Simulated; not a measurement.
# Tm2Bi6Tl3Y, PBE: a self-consistent calculation at fixed positions

Program: an electronic-structure code (development build), plane waves with its own PAW datasets. The cell is a stack of two films. It was generated, and needn't be a real material.

## Input

Lengths are in Å, energies in eV and positions fractional. Keys for the starting density, mixing and convergence are left out.

```yaml
crystal:
  lattice:
    - [4.752067, 0.002508, 0.020031]
    - [-0.002508, -4.739707, -0.009265]
    - [0.06355, 0.029393, 15.742951]
  atoms:
    - { symbol: Tm, position: [0.979335, 0.22221, 0.222978] }
    - { symbol: Tm, position: [0.947839, 0.226921, 0.55525] }
    - { symbol: Bi, position: [0.466161, 0.676452, 0.231328] }
    - { symbol: Bi, position: [0.446041, 0.684867, 0.559478] }
    - { symbol: Bi, position: [0.458679, 0.169768, 0.076541] }
    - { symbol: Bi, position: [0.469032, 0.196407, 0.397922] }
    - { symbol: Bi, position: [0.948837, 0.721515, 0.080795] }
    - { symbol: Bi, position: [0.961859, 0.728935, 0.390987] }
    - { symbol: Tl, position: [0.880694, 0.58181, 0.896884] }
    - { symbol: Tl, position: [0.393319, 0.586127, 0.752017] }
    - { symbol: Tl, position: [0.391899, 0.122728, 0.917205] }
    - { symbol: "Y", position: [0.880743, 0.081978, 0.755411] }
kpoints:
  mp_grid: { grid: [4, 4, 2], shift: [0.5, 0.0, 0.0] }
magnetization:
  spin_polarized: false
scf:
  occupations: { method: fermi_dirac }
  lower_state_search: "off"
hamiltonian:
  pseudopotentials: { kind: paw }
  xc: pbe
basis:
  ecutwfc: 420
```

## Result

- Free energy: -138384.1859 eV per cell, -11532.0155 eV per atom (its zero depends on the PAW datasets)
- Energy extrapolated to zero smearing: -138383.7670 eV per cell
- Valence electrons: 186
- k-points at the start of the run: 16
- Spin: not polarised

Electrons near each atom are the smooth valence density's integral over a sphere (radii in Å: Tm 1.40, Bi 1.40, Tl 1.40, Y 1.40). The spheres may overlap, only waves up to 11 Å⁻¹ are summed, and the values aren't ionic charges.

| Atom | Electrons |
|---|---|
| Tm 1 | 20.90 |
| Tm 2 | 20.86 |
| Bi 3 | 12.88 |
| Bi 4 | 12.87 |
| Bi 5 | 12.99 |
| Bi 6 | 12.83 |
| Bi 7 | 12.89 |
| Bi 8 | 12.84 |
| Tl 9 | 11.33 |
| Tl 10 | 11.33 |
| Tl 11 | 11.42 |
| Y 12 | 8.80 |

Long-wave Fourier components of the smooth valence density, as its integral over the cell times exp(-iG·r), in electrons:

| h k l | d, Å | Re | Im |
|---|---|---|---|
| 0 0 1 | 15.742 | -5.00 | -18.3 |
| 0 0 2 | 7.871 | 2.17 | -7.22 |
| 0 0 3 | 5.247 | -22.1 | 12.4 |
| 1 0 0 | 4.752 | 12.7 | 3.35 |
| 0 1 0 | 4.740 | -1.01 | -16.4 |
| 1 0 1 | 4.560 | -5.85 | -9.40 |
| 0 1 -1 | 4.543 | 7.41 | 10.0 |
| 1 0 -1 | 4.539 | -5.96 | 5.70 |
| 0 1 1 | 4.534 | -3.06 | -0.30 |
| 1 0 2 | 4.083 | -1.69 | -5.87 |
| 0 1 -2 | 4.067 | 13.1 | -1.54 |
| 0 1 2 | 4.054 | -1.21 | -3.85 |
| 1 0 -2 | 4.053 | -2.80 | 9.36 |
| 0 0 4 | 3.936 | 5.04 | -10.1 |

This state isn't known to be the ground state.
